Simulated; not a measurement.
# TeLi2, r2SCAN: a self-consistent calculation at fixed positions

Program: an electronic-structure code (development build), plane waves with its own PAW datasets. The cell is disordered. It was generated, and needn't be a real material.

## Input

Lengths are in Å, energies in eV and positions fractional. Keys for the starting density, mixing and convergence are left out.

```yaml
crystal:
  lattice:
    - [3.562327, 0.275168, 0.100396]
    - [0.139928, 4.203148, 0.543057]
    - [-0.721839, 1.176699, 4.971061]
  atoms:
    - { symbol: Te, position: [0.651598, 0.299774, 0.978549] }
    - { symbol: Li, position: [0.611936, 0.976142, 0.566796] }
    - { symbol: Li, position: [0.178462, 0.658887, 0.256358] }
kpoints:
  mp_grid: { grid: [5, 5, 4], shift: [0.0, 0.0, 0.0] }
magnetization:
  spin_polarized: false
scf:
  occupations: { method: cold, width: 0.0991 }
  lower_state_search: "off"
hamiltonian:
  pseudopotentials: { kind: paw }
  xc: r2scan
basis:
  ecutwfc: 500
```

## Result

- Free energy: -7407.0437 eV per cell, -2469.0146 eV per atom (its zero depends on the PAW datasets)
- Energy extrapolated to zero smearing: -7407.0428 eV per cell
- Valence electrons: 22
- k-points at the start of the run: 51
- Spin: not polarised

Electrons near each atom are the smooth valence density's integral over a sphere (radii in Å: Te 1.40, Li 1.40). The spheres may overlap, only waves up to 11 Å⁻¹ are summed, and the values aren't ionic charges.

| Atom | Electrons |
|---|---|
| Te 1 | 14.13 |
| Li 2 | 2.49 |
| Li 3 | 2.44 |

Long-wave Fourier components of the smooth valence density, as the integral over the cell of the density times exp(-iG·r), in electrons:

| h k l | d, Å | Re | Im |
|---|---|---|---|
| 0 0 1 | 4.793 | 10.6 | 0.37 |
| 0 1 0 | 3.932 | -2.62 | -8.93 |
| 0 1 1 | 3.778 | -2.20 | -9.49 |
| 1 0 0 | 3.515 | -6.89 | 8.28 |
| 1 0 -1 | 3.051 | -1.07 | 8.79 |
| 1 1 0 | 2.850 | 7.95 | 5.13 |
| 1 0 1 | 2.658 | -6.51 | 3.85 |
| 1 1 1 | 2.622 | 9.79 | 1.15 |
| 0 1 -1 | 2.614 | -6.29 | -9.18 |
| 1 -1 -1 | 2.528 | -4.11 | -7.98 |
| 0 1 2 | 2.481 | 1.70 | -10.1 |
| 1 -1 0 | 2.438 | -7.22 | -4.62 |
| 0 0 2 | 2.396 | 6.54 | 0.86 |
| 1 1 -1 | 2.308 | 7.17 | 1.77 |

This state isn't known to be the ground state.
